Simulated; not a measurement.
# Rb2Br6Ti, a composed functional: a self-consistent calculation at fixed positions

Program: an electronic-structure code (development build), plane waves with its own PAW datasets. The cell is a crystal's, with a point defect. It was generated, and needn't be a real material.

## Input

Lengths are in Å, energies in eV and positions fractional. Keys for the starting density, mixing and convergence are left out.

```yaml
crystal:
  lattice:
    - [0.001606, 5.14573, 5.186195]
    - [5.145189, 0.01072, 5.177081]
    - [5.099069, 5.090496, 0.05684]
  atoms:
    - { symbol: Rb, position: [0.253163, 0.256609, 0.252029] }
    - { symbol: Rb, position: [0.761282, 0.749995, 0.752251] }
    - { symbol: Br, position: [0.756545, 0.243134, 0.234599] }
    - { symbol: Br, position: [0.243973, 0.758175, 0.247897] }
    - { symbol: Br, position: [0.239231, 0.751848, 0.735725] }
    - { symbol: Br, position: [0.750297, 0.238988, 0.762083] }
    - { symbol: Br, position: [0.24703, 0.241708, 0.764872] }
    - { symbol: Br, position: [0.765259, 0.771771, 0.229252] }
    - { symbol: Ti, position: [0.998865, 0.019959, 0.988143] }
kpoints:
  mp_grid: { grid: [3, 3, 3], shift: [0.0, 0.5, 0.0] }
magnetization:
  spin_polarized: false
scf:
  occupations: { method: fermi_dirac }
  lower_state_search: "off"
hamiltonian:
  pseudopotentials: { kind: paw }
  xc: { exchange: rpw86, correlation: none }
basis:
  ecutwfc: 420
```

## Result

- Free energy: -25642.2663 eV per cell, -2849.1407 eV per atom (its zero depends on the PAW datasets)
- Energy extrapolated to zero smearing: -25642.2653 eV per cell
- Valence electrons: 72
- k-points at the start of the run: 14
- Spin: not polarised

Electrons near each atom are the smooth valence density's integral over a sphere (radii in Å: Rb 1.40, Br 1.40, Ti 1.40). The spheres may overlap, only waves up to 11 Å⁻¹ are summed, and the values aren't ionic charges.

| Atom | Electrons |
|---|---|
| Rb 1 | 7.43 |
| Rb 2 | 7.43 |
| Br 3 | 6.13 |
| Br 4 | 6.09 |
| Br 5 | 6.08 |
| Br 6 | 6.12 |
| Br 7 | 6.12 |
| Br 8 | 6.12 |
| Ti 9 | 10.95 |

Long-wave Fourier components of the smooth valence density, as its integral over the cell times exp(-iG·r), in electrons:

| h k l | d, Å | Re | Im |
|---|---|---|---|
| 1 1 1 | 5.949 | 10.3 | -0.43 |
| 1 0 0 | 5.947 | 12.0 | -0.01 |
| 0 1 0 | 5.932 | 11.8 | -1.15 |
| 0 0 1 | 5.862 | 11.8 | 0.73 |
| 1 1 0 | 5.153 | 7.07 | 1.13 |
| 0 1 1 | 5.121 | 6.96 | -1.66 |
| 1 0 1 | 5.112 | 6.85 | 2.59 |
| 2 1 1 | 3.653 | 10.5 | 0.12 |
| 1 2 1 | 3.649 | 10.6 | -2.66 |
| 1 -1 0 | 3.634 | 10.6 | 0.82 |
| 1 0 -1 | 3.615 | 10.7 | 0.54 |
| 0 1 -1 | 3.606 | 10.6 | -2.14 |
| 1 1 2 | 3.602 | 10.7 | -2.40 |
| 2 2 1 | 3.120 | 5.67 | -1.07 |

This state isn't known to be the ground state.
